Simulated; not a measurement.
# O3Sn2K2, r2SCAN: a self-consistent calculation at fixed positions

Program: an electronic-structure code (development build), plane waves with its own PAW datasets. The cell matches entry 1527186 of the Crystallography Open Database, at 1.014 times its volume per atom.

## Input

Lengths are in Å, energies in eV and positions fractional. Keys for the starting density, mixing and convergence are left out.

```yaml
crystal:
  lattice:
    - [3.01475224, 1.74056854, 4.79835422]
    - [-3.01475224, 1.74056854, 4.79835422]
    - [0.0, -3.48113708, 4.79835422]
  atoms:
    - { symbol: O, position: [0.0, 0.0, 0.5] }
    - { symbol: O, position: [0.5, 0.0, 0.0] }
    - { symbol: O, position: [0.0, 0.5, 0.0] }
    - { symbol: Sn, position: [0.24013, 0.24013, 0.24013] }
    - { symbol: Sn, position: [0.75987, 0.75987, 0.75987] }
    - { symbol: K, position: [0.0, 0.0, 0.0] }
    - { symbol: K, position: [0.5, 0.5, 0.5] }
kpoints:
  mp_grid: { grid: [4, 4, 4], shift: [0.0, 0.0, 0.0] }
magnetization:
  spin_polarized: false
scf:
  occupations: { method: fermi_dirac }
  lower_state_search: "off"
hamiltonian:
  pseudopotentials: { kind: paw }
  xc: r2scan
basis:
  ecutwfc: 500
```

## Result

- Free energy: -16871.2773 eV per cell, -2410.1825 eV per atom (its zero depends on the PAW datasets)
- Energy extrapolated to zero smearing: -16871.2773 eV per cell
- Valence electrons: 64
- k-points at the start of the run: 13
- Spin: not polarised

Electrons near each atom are the smooth valence density's integral over a sphere (radii in Å: O 0.95, Sn 1.40, K 1.40). The spheres may overlap, only waves up to 11 Å⁻¹ are summed, and the values aren't ionic charges.

| Atom | Electrons |
|---|---|
| O 1 | 5.73 |
| O 2 | 5.73 |
| O 3 | 5.73 |
| Sn 4 | 12.48 |
| Sn 5 | 12.48 |
| K 6 | 7.84 |
| K 7 | 7.84 |

Long-wave Fourier components of the smooth valence density, as its integral over the cell times exp(-iG·r), in electrons:

| h k l | d, Å | Re | Im |
|---|---|---|---|
| 0 0 1 | 4.909 | 6.83 | 0.00 |
| 0 1 0 | 4.909 | 6.83 | 0.00 |
| 1 0 0 | 4.909 | 6.83 | 0.00 |
| 1 1 1 | 4.798 | -20.4 | 0.00 |
| 0 1 1 | 4.227 | -12.8 | 0.00 |
| 1 0 1 | 4.227 | -12.8 | 0.00 |
| 1 1 0 | 4.227 | -12.8 | 0.00 |
| 0 1 -1 | 3.015 | 21.9 | 0.00 |
| 1 0 -1 | 3.015 | 21.9 | 0.00 |
| 1 -1 0 | 3.015 | 21.9 | 0.00 |
| 1 1 2 | 2.963 | 20.9 | 0.00 |
| 1 2 1 | 2.963 | 20.9 | 0.00 |
| 2 1 1 | 2.963 | 20.9 | 0.00 |
| 1 -1 1 | 2.569 | -11.4 | 0.00 |

This state isn't known to be the ground state.
